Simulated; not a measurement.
# GeI4, PBEsol with spin-orbit coupling: a self-consistent calculation at fixed positions

Program: an electronic-structure code (development build), plane waves with its own PAW datasets. The cell is a known structure type with other elements put in, at an estimated volume. It was generated, and needn't be a real material.

## Input

Lengths are in Å, energies in eV and positions fractional. Keys for the starting density, mixing and convergence are left out.

```yaml
crystal:
  lattice:
    - [6.08011, 0.0, 0.0]
    - [0.0, 6.08011, 0.0]
    - [0.0, 0.0, 6.08011]
  atoms:
    - { symbol: Ge, position: [0.0, 0.0, 0.0] }
    - { symbol: I, position: [0.25, 0.25, 0.25] }
    - { symbol: I, position: [0.75, 0.75, 0.25] }
    - { symbol: I, position: [0.25, 0.75, 0.75] }
    - { symbol: I, position: [0.75, 0.25, 0.75] }
kpoints:
  mp_grid: { grid: [3, 3, 3], shift: [0.5, 0.5, 0.5] }
magnetization:
  noncollinear: true
  spin_orbit: true
scf:
  occupations: { method: fermi_dirac }
hamiltonian:
  pseudopotentials: { kind: paw_fr }
  xc: pbesol
basis:
  ecutwfc: 420
```

## Result

- Free energy: -33995.4944 eV per cell, -6799.0989 eV per atom (its zero depends on the PAW datasets)
- Energy extrapolated to zero smearing: -33995.4773 eV per cell
- Valence electrons: 82
- k-points at the start of the run: 4
- Spin: spinor wavefunctions, with every site's spin moment under 0.01 μB

Electrons near each atom are the smooth valence density's integral over a sphere (radii in Å: Ge 1.40, I 1.40). The spheres may overlap, only waves up to 11 Å⁻¹ are summed, and the values aren't ionic charges.

| Atom | Electrons |
|---|---|
| Ge 1 | 12.73 |
| I 2 | 15.04 |
| I 3 | 15.04 |
| I 4 | 15.04 |
| I 5 | 15.04 |

Long-wave Fourier components of the smooth valence density, as the integral over the cell of the density times exp(-iG·r), in electrons:

| h k l | d, Å | Re | Im |
|---|---|---|---|
| 0 0 1 | 6.080 | 12.5 | 0.00 |
| 0 1 0 | 6.080 | 12.5 | 0.00 |
| 1 0 0 | 6.080 | 12.5 | 0.00 |
| 0 1 1 | 4.299 | 11.0 | 0.00 |
| 0 1 -1 | 4.299 | 11.0 | 0.00 |
| 1 0 1 | 4.299 | 11.0 | 0.00 |
| 1 0 -1 | 4.299 | 11.0 | 0.00 |
| 1 1 0 | 4.299 | 11.0 | 0.00 |
| 1 -1 0 | 4.299 | 11.0 | 0.00 |
| 1 1 1 | 3.510 | 10.4 | 45.6 |
| 1 1 -1 | 3.510 | 10.4 | -45.6 |
| 1 -1 1 | 3.510 | 10.4 | -45.6 |
| 1 -1 -1 | 3.510 | 10.4 | 45.6 |
| 0 0 2 | 3.040 | -31.2 | 0.00 |

This state isn't known to be the ground state.
